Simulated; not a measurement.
# Ni2, r2SCAN: a self-consistent calculation at fixed positions

Program: an electronic-structure code (development build), plane waves with its own PAW datasets. The cell is a known structure type with other elements put in, then strained and with its atoms displaced. It was generated, and needn't be a real material.

## Input

Lengths are in Å, energies in eV and positions fractional. Keys for the starting density, mixing and convergence are left out.

```yaml
crystal:
  lattice:
    - [2.522118, 0.024911, 0.018771]
    - [-1.239485, 2.185677, -0.020771]
    - [0.029639, -0.02076, 3.969999]
  atoms:
    - { symbol: Ni, position: [0.379457, 0.750454, 0.263947] }
    - { symbol: Ni, position: [0.666554, 0.3487, 0.734277] }
kpoints:
  mp_grid: { grid: [8, 8, 5], shift: [0.5, 0.5, 0.0] }
magnetization:
  spin_polarized: false
scf:
  occupations: { method: gaussian, width: 0.0397 }
  lower_state_search: "off"
hamiltonian:
  pseudopotentials: { kind: paw }
  xc: r2scan
basis:
  ecutwfc: 500
```

## Result

- Free energy: -11690.1115 eV per cell, -5845.0558 eV per atom (its zero depends on the PAW datasets)
- Energy extrapolated to zero smearing: -11690.1081 eV per cell
- Valence electrons: 36
- k-points at the start of the run: 160
- Spin: not polarised

Electrons near each atom are the smooth valence density's integral over a sphere (radii in Å: Ni 1.38). The spheres may overlap, only waves up to 11 Å⁻¹ are summed, and the values aren't ionic charges.

| Atom | Electrons |
|---|---|
| Ni 1 | 17.98 |
| Ni 2 | 17.98 |

Long-wave Fourier components of the smooth valence density, as its integral over the cell times exp(-iG·r), in electrons:

| h k l | d, Å | Re | Im |
|---|---|---|---|
| 0 0 1 | 3.970 | -2.84 | -0.02 |
| 1 0 0 | 2.206 | -13.9 | 2.02 |
| 0 1 0 | 2.198 | -6.51 | 2.09 |
| 1 -1 0 | 2.169 | -12.3 | -2.08 |
| 0 0 2 | 1.985 | -20.4 | -0.23 |
| 1 0 1 | 1.935 | -14.6 | 2.04 |
| 0 1 -1 | 1.931 | -17.8 | 5.82 |
| 1 0 -1 | 1.922 | 16.8 | -2.54 |
| 1 -1 1 | 1.918 | 17.5 | 3.04 |
| 0 1 1 | 1.914 | 18.8 | -5.93 |
| 1 -1 -1 | 1.889 | -15.2 | -2.47 |
| 1 0 2 | 1.481 | 11.6 | -1.55 |
| 0 1 -2 | 1.481 | 6.96 | -2.33 |
| 1 -1 2 | 1.478 | 6.00 | 1.08 |

This state isn't known to be the ground state.
